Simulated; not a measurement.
# Li4Mg2B2, PBE: a self-consistent calculation at fixed positions

Program: an electronic-structure code (development build), plane waves with its own PAW datasets. The cell is a known structure type with other elements put in, at an estimated volume. It was generated, and needn't be a real material.

## Input

Lengths are in Å, energies in eV and positions fractional. Keys for the starting density, mixing and convergence are left out.

```yaml
crystal:
  lattice:
    - [4.047276, 0.0, 0.0]
    - [-2.023638, 3.505044, 0.0]
    - [0.0, 0.0, 8.055743]
  atoms:
    - { symbol: Li, position: [0.3333, 0.6667, 0.5808] }
    - { symbol: Li, position: [0.6666, 0.3333, 0.0808] }
    - { symbol: Li, position: [0.3333, 0.6667, 0.9192] }
    - { symbol: Li, position: [0.6667, 0.3334, 0.4192] }
    - { symbol: Mg, position: [0.0, 0.0, 0.25] }
    - { symbol: Mg, position: [0.0, 0.0, 0.75] }
    - { symbol: B, position: [0.3333, 0.6667, 0.25] }
    - { symbol: B, position: [0.6666, 0.3333, 0.75] }
kpoints:
  mp_grid: { grid: [5, 5, 3], shift: [0.0, 0.0, 0.5] }
magnetization:
  spin_polarized: false
scf:
  occupations: { method: fermi_dirac }
  lower_state_search: "off"
hamiltonian:
  pseudopotentials: { kind: paw }
  xc: pbe
basis:
  ecutwfc: 420
```

## Result

- Free energy: -4976.0337 eV per cell, -622.0042 eV per atom (its zero depends on the PAW datasets)
- Energy extrapolated to zero smearing: -4975.9798 eV per cell
- Valence electrons: 38
- k-points at the start of the run: 38
- Spin: not polarised

Electrons near each atom are the smooth valence density's integral over a sphere (radii in Å: Li 1.40, Mg 1.40, B 1.15). The spheres may overlap, only waves up to 11 Å⁻¹ are summed, and the values aren't ionic charges.

| Atom | Electrons |
|---|---|
| Li 1 | 2.77 |
| Li 2 | 2.77 |
| Li 3 | 2.77 |
| Li 4 | 2.77 |
| Mg 5 | 9.16 |
| Mg 6 | 9.16 |
| B 7 | 2.45 |
| B 8 | 2.45 |

Long-wave Fourier components of the smooth valence density, as its integral over the cell times exp(-iG·r), in electrons:

| h k l | d, Å | Re | Im |
|---|---|---|---|
| 0 0 2 | 4.028 | -15.5 | 0.00 |
| 0 1 0 | 3.505 | 9.26 | 0.00 |
| 1 0 0 | 3.505 | 9.26 | 0.00 |
| 1 -1 0 | 3.505 | 9.26 | 0.00 |
| 0 1 1 | 3.214 | -0.57 | 0.00 |
| 0 1 -1 | 3.214 | 0.57 | 0.00 |
| 1 0 1 | 3.214 | 0.57 | 0.00 |
| 1 0 -1 | 3.214 | -0.57 | 0.00 |
| 1 -1 1 | 3.214 | -0.57 | 0.00 |
| 1 -1 -1 | 3.214 | 0.57 | 0.00 |
| 0 1 2 | 2.644 | -14.2 | 0.00 |
| 0 1 -2 | 2.644 | -14.2 | 0.00 |
| 1 0 2 | 2.644 | -14.2 | 0.00 |
| 1 0 -2 | 2.644 | -14.2 | 0.00 |

This state isn't known to be the ground state.
